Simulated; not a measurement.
# Al3Y3Te2Ni, PBE0: a self-consistent calculation at fixed positions

Program: an electronic-structure code (development build), plane waves with its own PAW datasets. The cell is a known structure type with other elements put in, at an estimated volume. It was generated, and needn't be a real material.

## Input

Lengths are in Å, energies in eV and positions fractional. Keys for the starting density, mixing and convergence are left out.

```yaml
crystal:
  lattice:
    - [7.319757, 0.0, 0.0]
    - [0.0, 7.319757, 0.0]
    - [0.0, 0.0, 4.378833]
  atoms:
    - { symbol: Al, position: [0.2268, 0.0, 0.5] }
    - { symbol: Al, position: [0.7732, 0.7732, 0.5] }
    - { symbol: Al, position: [0.0, 0.2268, 0.5] }
    - { symbol: "Y", position: [0.5963, 0.0, 0.0] }
    - { symbol: "Y", position: [0.4037, 0.4037, 0.0] }
    - { symbol: "Y", position: [0.0, 0.5963, 0.0] }
    - { symbol: Te, position: [0.33333, 0.66667, 0.5] }
    - { symbol: Te, position: [0.66667, 0.33333, 0.5] }
    - { symbol: Ni, position: [0.0, 0.0, 0.0] }
kpoints:
  mp_grid: { grid: [2, 2, 3], shift: [0, 0, 0] }
magnetization:
  spin_polarized: false
scf:
  occupations: { method: fermi_dirac }
hamiltonian:
  pseudopotentials: { kind: paw }
  xc: pbe0
basis:
  ecutwfc: 420
```

## Result

The hybrid ran on the mesh above. Its free energy and density were then corrected to a 3×3×4 mesh, by adding the change that a PBE run showed between the two meshes.

- Free energy: -32972.7484 eV per cell, -3663.6387 eV per atom (its zero depends on the PAW datasets)
- Valence electrons: 92
- k-points at the start of the run: 6
- Spin: not polarised

Electrons near each atom are the smooth valence density's integral over a sphere (radii in Å: Al 1.40, Y 1.40, Te 1.40, Ni 1.38). The spheres may overlap, only waves up to 11 Å⁻¹ are summed, and the values aren't ionic charges.

| Atom | Electrons |
|---|---|
| Al 1 | 2.05 |
| Al 2 | 1.90 |
| Al 3 | 2.05 |
| Y 4 | 8.75 |
| Y 5 | 8.91 |
| Y 6 | 8.75 |
| Te 7 | 14.26 |
| Te 8 | 14.26 |
| Ni 9 | 17.40 |

Long-wave Fourier components of the smooth valence density, as its integral over the cell times exp(-iG·r), in electrons:

| h k l | d, Å | Re | Im |
|---|---|---|---|
| 0 1 0 | 7.320 | -0.27 | 0.00 |
| 1 0 0 | 7.320 | -0.27 | 0.00 |
| 1 1 0 | 5.176 | 30.7 | 14.0 |
| 1 -1 0 | 5.176 | 0.48 | 0.00 |
| 0 0 1 | 4.379 | 9.21 | 0.00 |
| 0 1 1 | 3.758 | 20.7 | -0.02 |
| 0 1 -1 | 3.758 | 20.7 | -0.02 |
| 1 0 1 | 3.758 | 20.7 | -0.02 |
| 1 0 -1 | 3.758 | 20.7 | -0.02 |
| 0 2 0 | 3.660 | 13.8 | -0.07 |
| 2 0 0 | 3.660 | 13.8 | -0.07 |
| 1 1 1 | 3.343 | -13.1 | 13.3 |
| 1 1 -1 | 3.343 | -13.1 | 13.3 |
| 1 -1 1 | 3.343 | 20.1 | 0.00 |

This state isn't known to be the ground state.
